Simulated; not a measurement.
# Fe2O4Ag2, PBE: a self-consistent calculation at fixed positions

Program: an electronic-structure code (development build), plane waves with its own PAW datasets. The cell is strained, with displaced atoms. It was generated, and needn't be a real material.

## Input

Lengths are in Å, energies in eV and positions fractional. Keys for the starting density, mixing and convergence are left out.

```yaml
crystal:
  lattice:
    - [1.520833, 2.632414, -0.001317]
    - [-1.529125, 2.637202, -0.011991]
    - [0.043534, -0.031336, 12.352446]
  atoms:
    - { symbol: Fe, position: [0.966271, 0.026411, 0.995223] }
    - { symbol: Fe, position: [0.011655, 0.98417, 0.495848] }
    - { symbol: O, position: [0.361482, 0.297192, 0.084424] }
    - { symbol: O, position: [0.648555, 0.70639, 0.575206] }
    - { symbol: O, position: [0.331668, 0.342946, 0.416945] }
    - { symbol: O, position: [0.618489, 0.670523, 0.923392] }
    - { symbol: Ag, position: [0.292043, 0.359674, 0.250113] }
    - { symbol: Ag, position: [0.665233, 0.6612, 0.754746] }
kpoints:
  mp_grid: { grid: [7, 7, 2], shift: [0.0, 0.5, 0.0] }
magnetization:
  spin_polarized: false
scf:
  occupations: { method: fermi_dirac }
  lower_state_search: "off"
hamiltonian:
  pseudopotentials: { kind: paw }
  xc: pbe
basis:
  ecutwfc: 420
```

## Result

- Free energy: -26407.3862 eV per cell, -3300.9233 eV per atom (its zero depends on the PAW datasets)
- Energy extrapolated to zero smearing: -26407.2062 eV per cell
- Valence electrons: 94
- k-points at the start of the run: 50
- Spin: not polarised

Electrons near each atom are the smooth valence density's integral over a sphere (radii in Å: Fe 1.40, O 0.95, Ag 1.40). The spheres may overlap, only waves up to 11 Å⁻¹ are summed, and the values aren't ionic charges.

| Atom | Electrons |
|---|---|
| Fe 1 | 16.20 |
| Fe 2 | 16.18 |
| O 3 | 5.61 |
| O 4 | 5.60 |
| O 5 | 5.64 |
| O 6 | 5.66 |
| Ag 7 | 18.14 |
| Ag 8 | 18.03 |

Long-wave Fourier components of the smooth valence density, as its integral over the cell times exp(-iG·r), in electrons:

| h k l | d, Å | Re | Im |
|---|---|---|---|
| 0 0 1 | 12.352 | 0.48 | -0.46 |
| 0 0 2 | 6.176 | 7.00 | 2.64 |
| 0 0 3 | 4.117 | -1.59 | 0.10 |
| 0 0 4 | 3.088 | 41.0 | 1.00 |
| 0 1 0 | 2.643 | 1.16 | 0.39 |
| 1 0 0 | 2.636 | 2.07 | -0.35 |
| 1 1 0 | 2.635 | 1.71 | -0.19 |
| 0 1 -1 | 2.589 | 24.8 | -4.70 |
| 0 1 1 | 2.580 | -24.9 | -1.63 |
| 1 0 1 | 2.580 | -27.7 | 0.30 |
| 1 1 -1 | 2.579 | -24.7 | -2.69 |
| 1 0 -1 | 2.576 | 24.9 | 6.03 |
| 1 1 1 | 2.574 | 26.4 | 0.86 |
| 0 0 5 | 2.470 | 1.35 | 1.57 |

This state isn't known to be the ground state.
